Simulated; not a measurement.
# Mn2V2, PBE: a self-consistent calculation at fixed positions

Program: an electronic-structure code (development build), plane waves with its own PAW datasets. The cell is strained, with displaced atoms. It was generated, and needn't be a real material.

## Input

Lengths are in Å, energies in eV and positions fractional. Keys for the starting density, mixing and convergence are left out.

```yaml
crystal:
  lattice:
    - [2.887475, -0.005543, -2.903224]
    - [-0.018232, 2.892365, -0.012689]
    - [2.841599, -0.03092, 2.857348]
  atoms:
    - { symbol: Mn, position: [0.992527, 0.007046, 0.991163] }
    - { symbol: Mn, position: [0.50559, 0.016953, 0.505954] }
    - { symbol: V, position: [0.988509, 0.49073, 0.504548] }
    - { symbol: V, position: [0.502684, 0.479734, 0.00434] }
kpoints:
  mp_grid: { grid: [5, 6, 5], shift: [0.0, 0.5, 0.5] }
magnetization:
  spin_polarized: false
scf:
  occupations: { method: fermi_dirac, width: 0.0727 }
  lower_state_search: "off"
hamiltonian:
  pseudopotentials: { kind: paw }
  xc: pbe
basis:
  ecutwfc: 420
```

## Result

- Free energy: -13623.5717 eV per cell, -3405.8929 eV per atom (its zero depends on the PAW datasets)
- Energy extrapolated to zero smearing: -13623.5594 eV per cell
- Valence electrons: 56
- k-points at the start of the run: 75
- Spin: not polarised

Electrons near each atom are the smooth valence density's integral over a sphere (radii in Å: Mn 1.40, V 1.40). The spheres may overlap, only waves up to 11 Å⁻¹ are summed, and the values aren't ionic charges.

| Atom | Electrons |
|---|---|
| Mn 1 | 15.11 |
| Mn 2 | 15.12 |
| V 3 | 12.70 |
| V 4 | 12.70 |

Long-wave Fourier components of the smooth valence density, as its integral over the cell times exp(-iG·r), in electrons:

| h k l | d, Å | Re | Im |
|---|---|---|---|
| 1 0 0 | 4.095 | -0.03 | 1.91 |
| 0 0 1 | 4.029 | -0.01 | 1.15 |
| 0 1 0 | 2.892 | 4.16 | -3.07 |
| 1 0 -1 | 2.880 | 4.20 | -0.97 |
| 1 0 1 | 2.864 | 4.09 | 0.31 |
| 0 1 -1 | 2.367 | 0.03 | -0.72 |
| 1 -1 0 | 2.365 | -0.09 | -0.91 |
| 1 1 0 | 2.359 | 0.11 | 1.13 |
| 0 1 1 | 2.333 | 0.12 | 0.87 |
| 1 1 -1 | 2.050 | 26.6 | 0.52 |
| 1 -1 1 | 2.048 | 26.6 | 0.30 |
| 2 0 0 | 2.047 | 26.7 | 0.82 |
| 1 -1 -1 | 2.032 | 26.5 | 0.66 |
| 1 1 1 | 2.022 | 26.2 | 0.15 |

This state isn't known to be the ground state.
